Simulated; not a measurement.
# Ba2IrBiO6, PBE: a self-consistent calculation at fixed positions

Program: an electronic-structure code (development build), plane waves with its own PAW datasets. The cell is a known structure type with other elements put in, at an estimated volume. It was generated, and needn't be a real material.

## Input

Lengths are in Å, energies in eV and positions fractional. Keys for the starting density, mixing and convergence are left out.

```yaml
crystal:
  lattice:
    - [0.0, 5.770994, 0.0]
    - [5.770994, 0.0, 0.0]
    - [2.885497, 2.885497, -4.478634]
  atoms:
    - { symbol: Ba, position: [0.75, 0.25, 0.5] }
    - { symbol: Ba, position: [0.25, 0.75, 0.5] }
    - { symbol: Ir, position: [0.0, 0.0, 0.0] }
    - { symbol: Bi, position: [0.5, 0.5, 0.0] }
    - { symbol: O, position: [0.238, 0.272, 0.0] }
    - { symbol: O, position: [0.272, 0.762, 0.0] }
    - { symbol: O, position: [0.762, 0.728, 0.0] }
    - { symbol: O, position: [0.728, 0.238, 0.0] }
    - { symbol: O, position: [0.28, 0.28, 0.44] }
    - { symbol: O, position: [0.72, 0.72, 0.56] }
kpoints:
  mp_grid: { grid: [4, 4, 4], shift: [0.0, 0.0, 0.5] }
magnetization:
  spin_polarized: false
scf:
  occupations: { method: gaussian, width: 0.0365 }
  lower_state_search: "off"
hamiltonian:
  pseudopotentials: { kind: paw }
  xc: pbe
total_charge: -1
basis:
  ecutwfc: 420
```

## Result

- Free energy: -39622.2066 eV per cell, -3962.2207 eV per atom (its zero depends on the PAW datasets)
- Energy extrapolated to zero smearing: -39622.2033 eV per cell
- Valence electrons: 89
- k-points at the start of the run: 12
- Spin: not polarised

Electrons near each atom are the smooth valence density's integral over a sphere (radii in Å: Ba 1.40, Ir 1.40, Bi 1.40, O 0.95). The spheres may overlap, only waves up to 11 Å⁻¹ are summed, and the values aren't ionic charges.

| Atom | Electrons |
|---|---|
| Ba 1 | 7.40 |
| Ba 2 | 7.40 |
| Ir 3 | 15.99 |
| Bi 4 | 13.87 |
| O 5 | 5.75 |
| O 6 | 5.75 |
| O 7 | 5.75 |
| O 8 | 5.75 |
| O 9 | 5.70 |
| O 10 | 5.70 |

Long-wave Fourier components of the smooth valence density, as its integral over the cell times exp(-iG·r), in electrons:

| h k l | d, Å | Re | Im |
|---|---|---|---|
| 0 1 0 | 4.851 | -0.34 | 0.00 |
| 0 1 1 | 4.851 | -0.34 | 0.00 |
| 1 0 0 | 4.851 | -0.34 | 0.00 |
| 1 0 1 | 4.851 | -0.34 | 0.00 |
| 0 0 1 | 4.479 | 23.6 | 0.00 |
| 1 1 1 | 4.081 | 22.2 | 0.00 |
| 1 -1 0 | 4.081 | 22.2 | 0.00 |
| 1 1 0 | 3.016 | 16.0 | 0.00 |
| 1 1 2 | 3.016 | 16.0 | 0.00 |
| 1 -1 1 | 3.016 | 16.0 | 0.00 |
| 1 -1 -1 | 3.016 | 16.0 | 0.00 |
| 0 2 1 | 2.885 | 15.0 | 0.00 |
| 2 0 1 | 2.885 | 15.0 | 0.00 |
| 0 1 2 | 2.652 | 5.75 | 0.00 |

This state isn't known to be the ground state.
